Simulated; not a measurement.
# CoLa3F6, a composed functional: a self-consistent calculation at fixed positions

Program: an electronic-structure code (development build), plane waves with its own PAW datasets. The cell is a known structure type with other elements put in, at an estimated volume. It was generated, and needn't be a real material.

## Input

Lengths are in Å, energies in eV and positions fractional. Keys for the starting density, mixing and convergence are left out.

```yaml
crystal:
  lattice:
    - [0.0, 6.06620696, 0.0]
    - [3.03633779, -3.03310348, 4.29144838]
    - [3.03633779, 3.03310348, -4.29144838]
  atoms:
    - { symbol: Co, position: [0.0, 0.0, 0.0] }
    - { symbol: La, position: [0.5, 0.5, 0.5] }
    - { symbol: La, position: [0.7501, 0.2501, 0.7499] }
    - { symbol: La, position: [0.2499, 0.7499, 0.2501] }
    - { symbol: F, position: [0.2186, 0.2186, 0.7814] }
    - { symbol: F, position: [0.7814, 0.7814, 0.2186] }
    - { symbol: F, position: [0.216, 0.2335, 0.2335] }
    - { symbol: F, position: [0.784, 0.7665, 0.7665] }
    - { symbol: F, position: [0.784, 0.2335, 0.2335] }
    - { symbol: F, position: [0.216, 0.7665, 0.7665] }
kpoints:
  mp_grid: { grid: [4, 4, 4], shift: [0.0, 0.0, 0.0] }
magnetization:
  spin_polarized: false
scf:
  occupations: { method: gaussian, width: 0.1092 }
  lower_state_search: "off"
hamiltonian:
  pseudopotentials: { kind: paw }
  xc: { exchange: r2scan, correlation: pbesol }
basis:
  ecutwfc: 500
```

## Result

- Free energy: -28832.3596 eV per cell, -2883.2360 eV per atom (its zero depends on the PAW datasets)
- Energy extrapolated to zero smearing: -28832.2789 eV per cell
- Valence electrons: 92
- k-points at the start of the run: 18
- Spin: not polarised

Electrons near each atom are the smooth valence density's integral over a sphere (radii in Å: Co 1.39, La 1.40, F 0.96). The spheres may overlap, only waves up to 11 Å⁻¹ are summed, and the values aren't ionic charges.

| Atom | Electrons |
|---|---|
| Co 1 | 17.63 |
| La 2 | 8.39 |
| La 3 | 8.28 |
| La 4 | 8.28 |
| F 5 | 6.79 |
| F 6 | 6.79 |
| F 7 | 6.78 |
| F 8 | 6.78 |
| F 9 | 6.78 |
| F 10 | 6.78 |

Long-wave Fourier components of the smooth valence density, as its integral over the cell times exp(-iG·r), in electrons:

| h k l | d, Å | Re | Im |
|---|---|---|---|
| 0 0 1 | 4.957 | 13.0 | 0.00 |
| 0 1 0 | 4.957 | 13.0 | 0.00 |
| 1 0 0 | 4.954 | 15.7 | 0.00 |
| 1 -1 1 | 4.954 | 15.7 | 0.00 |
| 1 0 1 | 4.292 | 21.1 | 0.00 |
| 1 -1 0 | 4.292 | 21.1 | 0.00 |
| 0 1 -1 | 4.291 | 21.5 | 0.00 |
| 0 1 1 | 3.036 | 14.3 | 0.00 |
| 1 0 -1 | 3.035 | 15.2 | 0.00 |
| 1 1 0 | 3.035 | 15.2 | 0.00 |
| 1 -2 1 | 3.035 | 15.2 | 0.00 |
| 1 -1 2 | 3.035 | 15.2 | 0.00 |
| 2 -1 1 | 3.033 | 15.8 | 0.00 |
| 1 0 2 | 2.589 | 6.37 | 0.00 |

This state isn't known to be the ground state.
